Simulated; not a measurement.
# Bi2W2O2, a composed functional: a self-consistent calculation at fixed positions

Program: an electronic-structure code (development build), plane waves with its own PAW datasets. The cell is a known structure type with other elements put in, at an estimated volume. It was generated, and needn't be a real material.

## Input

Lengths are in Å, energies in eV and positions fractional. Keys for the starting density, mixing and convergence are left out.

```yaml
crystal:
  lattice:
    - [3.94416217, 0.0, 0.0]
    - [0.0, 3.94416217, 0.0]
    - [0.0, 0.0, 6.54630121]
  atoms:
    - { symbol: Bi, position: [0.0, 0.5, 0.2077] }
    - { symbol: Bi, position: [0.5, 0.0, 0.7923] }
    - { symbol: W, position: [0.0, 0.5, 0.6524] }
    - { symbol: W, position: [0.5, 0.0, 0.3476] }
    - { symbol: O, position: [0.0, 0.0, 0.0] }
    - { symbol: O, position: [0.5, 0.5, 0.0] }
kpoints:
  mp_grid: { grid: [5, 5, 3], shift: [0.0, 0.0, 0.0] }
magnetization:
  spin_polarized: false
scf:
  occupations: { method: fermi_dirac, width: 0.0119 }
  lower_state_search: "off"
hamiltonian:
  pseudopotentials: { kind: paw }
  xc:
    exchange: { pbe: { weight: 1.0, kappa: 0.459, mu: 0.1224 } }
    correlation: pbesol
basis:
  ecutwfc: 420
```

## Result

- Free energy: -46071.0338 eV per cell, -7678.5056 eV per atom (its zero depends on the PAW datasets)
- Energy extrapolated to zero smearing: -46071.0309 eV per cell
- Valence electrons: 70
- k-points at the start of the run: 12
- Spin: not polarised

Electrons near each atom are the smooth valence density's integral over a sphere (radii in Å: Bi 1.40, W 1.40, O 0.95). The spheres may overlap, only waves up to 11 Å⁻¹ are summed, and the values aren't ionic charges.

| Atom | Electrons |
|---|---|
| Bi 1 | 12.95 |
| Bi 2 | 12.95 |
| W 3 | 12.10 |
| W 4 | 12.10 |
| O 5 | 5.54 |
| O 6 | 5.54 |

Long-wave Fourier components of the smooth valence density, as its integral over the cell times exp(-iG·r), in electrons:

| h k l | d, Å | Re | Im |
|---|---|---|---|
| 0 0 1 | 6.546 | 4.09 | 0.00 |
| 0 1 1 | 3.378 | 0.00 | 3.67 |
| 0 1 -1 | 3.378 | 0.00 | -3.67 |
| 1 0 1 | 3.378 | 0.00 | -3.67 |
| 1 0 -1 | 3.378 | 0.00 | 3.67 |
| 0 0 2 | 3.273 | -10.7 | 0.00 |
| 1 1 0 | 2.789 | -19.3 | 0.00 |
| 1 -1 0 | 2.789 | -19.3 | 0.00 |
| 1 1 1 | 2.566 | 11.4 | 0.00 |
| 1 1 -1 | 2.566 | 11.4 | 0.00 |
| 1 -1 1 | 2.566 | 11.4 | 0.00 |
| 1 -1 -1 | 2.566 | 11.4 | 0.00 |
| 0 1 2 | 2.519 | 0.00 | 17.4 |
| 0 1 -2 | 2.519 | 0.00 | -17.4 |

This state isn't known to be the ground state.
